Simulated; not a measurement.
# RbHgN3O6, PBE: a self-consistent calculation at fixed positions

Program: an electronic-structure code (development build), plane waves with its own PAW datasets. The cell is strained, with displaced atoms. It was generated, and needn't be a real material.

## Input

Lengths are in Å, energies in eV and positions fractional. Keys for the starting density, mixing and convergence are left out.

```yaml
crystal:
  lattice:
    - [5.509791, -0.002572, -0.010201]
    - [-0.002572, 5.564217, -0.021489]
    - [-0.010201, -0.021489, 5.526021]
  atoms:
    - { symbol: Rb, position: [0.996939, 0.999103, 0.996981] }
    - { symbol: Hg, position: [0.501637, 0.498698, 0.496996] }
    - { symbol: "N", position: [0.998525, 0.502739, 0.504452] }
    - { symbol: "N", position: [0.501454, 0.995242, 0.49859] }
    - { symbol: "N", position: [0.498089, 0.497351, 0.001279] }
    - { symbol: O, position: [0.004813, 0.237994, 0.507313] }
    - { symbol: O, position: [0.001104, 0.759965, 0.494306] }
    - { symbol: O, position: [0.497393, 0.99863, 0.245416] }
    - { symbol: O, position: [0.497605, 0.999504, 0.755733] }
    - { symbol: O, position: [0.237224, 0.500508, 0.994765] }
    - { symbol: O, position: [0.758967, 0.506925, 0.999085] }
kpoints:
  mp_grid: { grid: [3, 3, 3], shift: [0.0, 0.0, 0.5] }
magnetization:
  spin_polarized: false
scf:
  occupations: { method: gaussian, width: 0.058 }
  lower_state_search: "off"
hamiltonian:
  pseudopotentials: { kind: paw }
  xc: pbe
basis:
  ecutwfc: 420
```

## Result

- Free energy: -21613.5685 eV per cell, -1964.8699 eV per atom (its zero depends on the PAW datasets)
- Energy extrapolated to zero smearing: -21613.5462 eV per cell
- Valence electrons: 80
- k-points at the start of the run: 14
- Spin: not polarised

Electrons near each atom are the smooth valence density's integral over a sphere (radii in Å: Rb 1.40, Hg 1.40, N 1.02, O 0.95). The spheres may overlap, only waves up to 11 Å⁻¹ are summed, and the values aren't ionic charges.

| Atom | Electrons |
|---|---|
| Rb 1 | 7.45 |
| Hg 2 | 18.46 |
| N 3 | 4.85 |
| N 4 | 5.00 |
| N 5 | 4.90 |
| O 6 | 5.46 |
| O 7 | 5.50 |
| O 8 | 5.54 |
| O 9 | 5.51 |
| O 10 | 5.49 |
| O 11 | 5.49 |

Long-wave Fourier components of the smooth valence density, as the integral over the cell of the density times exp(-iG·r), in electrons:

| h k l | d, Å | Re | Im |
|---|---|---|---|
| 0 1 0 | 5.564 | -13.9 | 0.33 |
| 0 0 1 | 5.526 | -14.2 | 0.13 |
| 1 0 0 | 5.510 | -13.8 | -0.02 |
| 0 1 -1 | 3.936 | 6.12 | 0.02 |
| 1 -1 0 | 3.917 | 7.25 | -0.32 |
| 1 1 0 | 3.913 | 6.60 | -0.04 |
| 1 0 -1 | 3.909 | 7.07 | -0.64 |
| 0 1 1 | 3.906 | 6.93 | 0.21 |
| 1 0 1 | 3.894 | 7.31 | 0.63 |
| 1 1 -1 | 3.206 | -0.78 | 0.64 |
| 1 -1 1 | 3.200 | -0.88 | -0.11 |
| 1 -1 -1 | 3.191 | 0.06 | 0.46 |
| 1 1 1 | 3.181 | -0.36 | 0.03 |
| 0 2 0 | 2.782 | 32.1 | 0.07 |

This state isn't known to be the ground state.
